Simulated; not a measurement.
# Sb8Hf6, r2SCAN: a self-consistent calculation at fixed positions

Program: an electronic-structure code (development build), plane waves with its own PAW datasets. The cell is a slab in vacuum. It was generated, and needn't be a real material.

## Input

Lengths are in Å, energies in eV and positions fractional. Keys for the starting density, mixing and convergence are left out.

```yaml
crystal:
  lattice:
    - [7.86138, 0.0, 0.0]
    - [-2.830257, -7.422238, 0.0]
    - [0.0, 0.0, 15.116912]
  atoms:
    - { symbol: Sb, position: [0.866589, 0.879674, 0.246976] }
    - { symbol: Sb, position: [0.34871, 0.521895, 0.400437] }
    - { symbol: Sb, position: [0.321179, 0.14132, 0.191576] }
    - { symbol: Sb, position: [0.910813, 0.384851, 0.112845] }
    - { symbol: Sb, position: [0.885324, 0.591564, 0.387073] }
    - { symbol: Sb, position: [0.622113, 0.618642, 0.044844] }
    - { symbol: Sb, position: [0.667487, 0.144515, 0.312166] }
    - { symbol: Sb, position: [0.287968, 0.620823, 0.181016] }
    - { symbol: Hf, position: [0.224107, 0.358578, 0.012731] }
    - { symbol: Hf, position: [0.066048, 0.318728, 0.304745] }
    - { symbol: Hf, position: [0.605964, 0.983345, 0.126139] }
    - { symbol: Hf, position: [0.029314, 0.767183, 0.063601] }
    - { symbol: Hf, position: [0.184728, 0.850412, 0.337385] }
    - { symbol: Hf, position: [0.601759, 0.480194, 0.231176] }
kpoints:
  mp_grid: { grid: [3, 3, 1], shift: [0.5, 0.5, 0.0] }
magnetization:
  spin_polarized: false
scf:
  occupations: { method: fermi_dirac }
  lower_state_search: "off"
hamiltonian:
  pseudopotentials: { kind: paw }
  xc: r2scan
basis:
  ecutwfc: 500
```

## Result

- Free energy: -146383.0700 eV per cell, -10455.9336 eV per atom (its zero depends on the PAW datasets)
- Energy extrapolated to zero smearing: -146382.8720 eV per cell
- Valence electrons: 276
- k-points at the start of the run: 5
- Spin: not polarised

Electrons near each atom are the smooth valence density's integral over a sphere (radii in Å: Sb 1.40, Hf 1.40). The spheres may overlap, only waves up to 11 Å⁻¹ are summed, and the values aren't ionic charges.

| Atom | Electrons |
|---|---|
| Sb 1 | 13.11 |
| Sb 2 | 13.11 |
| Sb 3 | 13.14 |
| Sb 4 | 13.16 |
| Sb 5 | 13.17 |
| Sb 6 | 13.13 |
| Sb 7 | 13.11 |
| Sb 8 | 13.14 |
| Hf 9 | 23.58 |
| Hf 10 | 23.78 |
| Hf 11 | 23.64 |
| Hf 12 | 23.59 |
| Hf 13 | 23.76 |
| Hf 14 | 23.73 |

Long-wave Fourier components of the smooth valence density, as its integral over the cell times exp(-iG·r), in electrons:

| h k l | d, Å | Re | Im |
|---|---|---|---|
| 0 0 1 | 15.117 | 56.0 | -188 |
| 0 0 2 | 7.559 | -35.0 | -19.0 |
| 0 1 0 | 7.422 | -36.6 | 9.32 |
| 1 0 0 | 7.346 | 17.9 | -19.2 |
| 0 1 1 | 6.662 | -1.18 | 13.6 |
| 0 1 -1 | 6.662 | -7.52 | -10.7 |
| 1 0 1 | 6.607 | -7.36 | -5.16 |
| 1 0 -1 | 6.607 | -2.45 | 8.51 |
| 1 -1 0 | 6.507 | 3.53 | 0.89 |
| 1 -1 1 | 5.977 | 9.82 | 17.2 |
| 1 -1 -1 | 5.977 | 20.3 | 1.05 |
| 0 1 2 | 5.296 | -12.0 | 3.96 |
| 0 1 -2 | 5.296 | -25.8 | 27.9 |
| 1 0 2 | 5.268 | 34.5 | 8.49 |

This state isn't known to be the ground state.
